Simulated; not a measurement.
# Ti11O24, r2SCAN +U: a self-consistent calculation at fixed positions

Program: an electronic-structure code (development build), plane waves with its own PAW datasets. The cell is a crystal's, with a point defect. It was generated, and needn't be a real material.

## Input

Lengths are in Å, energies in eV and positions fractional. Keys for the starting density, mixing and convergence are left out.

```yaml
crystal:
  lattice:
    - [4.58190428, 4.58190428, 0.0]
    - [-4.58190428, 4.58190428, 0.0]
    - [0.0, 0.0, 8.86598478]
  atoms:
    - { symbol: Ti, position: [0.0, 0.0, 0.333333333] }
    - { symbol: Ti, position: [0.0, 0.0, 0.666666667] }
    - { symbol: Ti, position: [0.5, 0.5, 0.0] }
    - { symbol: Ti, position: [0.5, 0.5, 0.333333333] }
    - { symbol: Ti, position: [0.5, 0.5, 0.666666667] }
    - { symbol: Ti, position: [0.5, 0.0, 0.166666667] }
    - { symbol: Ti, position: [0.5, 0.0, 0.5] }
    - { symbol: Ti, position: [0.5, 0.0, 0.833333333] }
    - { symbol: Ti, position: [0.0, 0.5, 0.166666667] }
    - { symbol: Ti, position: [0.0, 0.5, 0.5] }
    - { symbol: Ti, position: [0.0, 0.5, 0.833333333] }
    - { symbol: O, position: [0.304, 0.0, 0.0] }
    - { symbol: O, position: [0.304, 0.0, 0.333333333] }
    - { symbol: O, position: [0.304, 0.0, 0.666666667] }
    - { symbol: O, position: [0.804, 0.5, 0.0] }
    - { symbol: O, position: [0.804, 0.5, 0.333333333] }
    - { symbol: O, position: [0.804, 0.5, 0.666666667] }
    - { symbol: O, position: [0.696, 0.0, 0.0] }
    - { symbol: O, position: [0.696, 0.0, 0.333333333] }
    - { symbol: O, position: [0.696, 0.0, 0.666666667] }
    - { symbol: O, position: [0.196, 0.5, 0.0] }
    - { symbol: O, position: [0.196, 0.5, 0.333333333] }
    - { symbol: O, position: [0.196, 0.5, 0.666666667] }
    - { symbol: O, position: [0.5, 0.696, 0.166666667] }
    - { symbol: O, position: [0.5, 0.696, 0.5] }
    - { symbol: O, position: [0.5, 0.696, 0.833333333] }
    - { symbol: O, position: [0.0, 0.196, 0.166666667] }
    - { symbol: O, position: [0.0, 0.196, 0.5] }
    - { symbol: O, position: [0.0, 0.196, 0.833333333], spin: 1.0 }
    - { symbol: O, position: [0.5, 0.304, 0.166666667] }
    - { symbol: O, position: [0.5, 0.304, 0.5] }
    - { symbol: O, position: [0.5, 0.304, 0.833333333] }
    - { symbol: O, position: [0.0, 0.804, 0.166666667] }
    - { symbol: O, position: [0.0, 0.804, 0.5] }
    - { symbol: O, position: [0.0, 0.804, 0.833333333], spin: 1.0 }
kpoints:
  mp_grid: { grid: [3, 3, 2], shift: [0.5, 0.5, 0.0] }
magnetization:
  spin_polarized: true
scf:
  occupations: { method: fermi_dirac }
hamiltonian:
  pseudopotentials: { kind: paw }
  xc: r2scan
  hubbard:
    projectors: all-electron-ortho-atomic
    sites: [{ species: O, l: p, u_eff: 8.12 }]
basis:
  ecutwfc: 500
total_charge: -2
```

## Result

- Free energy: -41141.0076 eV per cell, -1175.4574 eV per atom (its zero depends on the PAW datasets)
- Energy extrapolated to zero smearing: -41140.9068 eV per cell
- Valence electrons: 278
- k-points at the start of the run: 8
- Spin: collinear

Electrons near each atom are the smooth valence density's integral over a sphere (radii in Å: Ti 1.40, O 0.95). The spheres may overlap, only waves up to 11 Å⁻¹ are summed, and the values aren't ionic charges. The spin moments are the program's own, from other spheres that don't overlap.

| Atom | Electrons | Spin moment, μB |
|---|---|---|
| Ti 1 | 11.80 | -0.22 |
| Ti 2 | 11.80 | -0.22 |
| Ti 3 | 11.77 | -0.03 |
| Ti 4 | 11.80 | -0.03 |
| Ti 5 | 11.80 | -0.03 |
| Ti 6 | 11.82 | -0.01 |
| Ti 7 | 11.79 | -0.08 |
| Ti 8 | 11.82 | -0.01 |
| Ti 9 | 11.87 | -0.31 |
| Ti 10 | 11.80 | -0.08 |
| Ti 11 | 11.87 | -0.31 |
| O 12 | 5.78 | 0.03 |
| O 13 | 5.94 | 0.03 |
| O 14 | 5.94 | 0.03 |
| O 15 | 5.92 | 0.04 |
| O 16 | 5.94 | 0.01 |
| O 17 | 5.94 | 0.01 |
| O 18 | 5.78 | 0.03 |
| O 19 | 5.94 | 0.03 |
| O 20 | 5.94 | 0.03 |
| O 21 | 5.92 | 0.04 |
| O 22 | 5.94 | 0.01 |
| O 23 | 5.94 | 0.01 |
| O 24 | 5.93 | 0.00 |
| O 25 | 5.93 | 0.00 |
| O 26 | 5.93 | 0.00 |
| O 27 | 5.59 | 0.77 |
| O 28 | 5.94 | 0.01 |
| O 29 | 5.59 | 0.77 |
| O 30 | 5.93 | 0.00 |
| O 31 | 5.93 | 0.00 |
| O 32 | 5.93 | 0.00 |
| O 33 | 5.59 | 0.77 |
| O 34 | 5.94 | 0.01 |
| O 35 | 5.59 | 0.77 |

Long-wave Fourier components of the smooth valence density, as its integral over the cell times exp(-iG·r), in electrons:

| h k l | d, Å | Re | Im |
|---|---|---|---|
| 0 0 1 | 8.866 | -10.9 | 0.00 |
| 0 1 0 | 6.480 | -10.1 | 0.00 |
| 1 0 0 | 6.480 | -10.5 | 0.00 |
| 0 1 1 | 5.231 | -9.42 | 0.00 |
| 0 1 -1 | 5.231 | -9.42 | 0.00 |
| 1 0 1 | 5.231 | -9.68 | 0.00 |
| 1 0 -1 | 5.231 | -9.68 | 0.00 |
| 1 1 0 | 4.582 | -9.26 | 0.00 |
| 1 -1 0 | 4.582 | -9.26 | 0.00 |
| 0 0 2 | 4.433 | -8.19 | 0.00 |
| 1 1 1 | 4.071 | -8.63 | 0.00 |
| 1 1 -1 | 4.071 | -8.63 | 0.00 |
| 1 -1 1 | 4.071 | -8.63 | 0.00 |
| 1 -1 -1 | 4.071 | -8.63 | 0.00 |

This state isn't known to be the ground state.
